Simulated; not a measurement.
# VRu, PBE: a self-consistent calculation at fixed positions

Program: an electronic-structure code (development build), plane waves with its own PAW datasets. The cell is a known structure type with other elements put in, then strained and with its atoms displaced. It was generated, and needn't be a real material.

## Input

Lengths are in Å, energies in eV and positions fractional. Keys for the starting density, mixing and convergence are left out.

```yaml
crystal:
  lattice:
    - [2.906338, -0.031623, -0.025505]
    - [-0.031623, 2.93931, -0.00522]
    - [-0.028736, -0.005881, 3.289649]
  atoms:
    - { symbol: V, position: [0.007705, 0.017589, 0.952934] }
    - { symbol: Ru, position: [0.497703, 0.457105, 0.541449] }
kpoints:
  mp_grid: { grid: [6, 6, 6], shift: [0.5, 0.0, 0.5] }
magnetization:
  spin_polarized: false
scf:
  occupations: { method: cold, width: 0.012 }
  lower_state_search: "off"
hamiltonian:
  pseudopotentials: { kind: paw }
  xc: pbe
basis:
  ecutwfc: 420
```

## Result

- Free energy: -8791.3160 eV per cell, -4395.6580 eV per atom (its zero depends on the PAW datasets)
- Energy extrapolated to zero smearing: -8791.3160 eV per cell
- Valence electrons: 29
- k-points at the start of the run: 108
- Spin: not polarised

Electrons near each atom are the smooth valence density's integral over a sphere (radii in Å: V 1.40, Ru 1.40). The spheres may overlap, only waves up to 11 Å⁻¹ are summed, and the values aren't ionic charges.

| Atom | Electrons |
|---|---|
| V 1 | 12.60 |
| Ru 2 | 15.41 |

Long-wave Fourier components of the smooth valence density, as its integral over the cell times exp(-iG·r), in electrons:

| h k l | d, Å | Re | Im |
|---|---|---|---|
| 0 0 1 | 3.289 | -1.59 | 5.34 |
| 0 1 0 | 2.939 | -0.97 | -3.47 |
| 1 0 0 | 2.905 | -1.24 | -0.54 |
| 1 0 -1 | 2.197 | 12.3 | -0.32 |
| 0 1 -1 | 2.196 | 11.5 | 0.88 |
| 0 1 1 | 2.187 | 12.8 | 1.21 |
| 1 0 1 | 2.159 | 12.2 | -0.07 |
| 1 -1 0 | 2.089 | 11.9 | -1.19 |
| 1 1 0 | 2.044 | 11.4 | 0.75 |
| 1 -1 -1 | 1.771 | 0.15 | -1.14 |
| 1 -1 1 | 1.756 | 0.58 | 3.88 |
| 1 1 -1 | 1.748 | 0.47 | -4.38 |
| 1 1 1 | 1.725 | 0.31 | 0.53 |
| 0 0 2 | 1.645 | 6.92 | 0.49 |

This state isn't known to be the ground state.
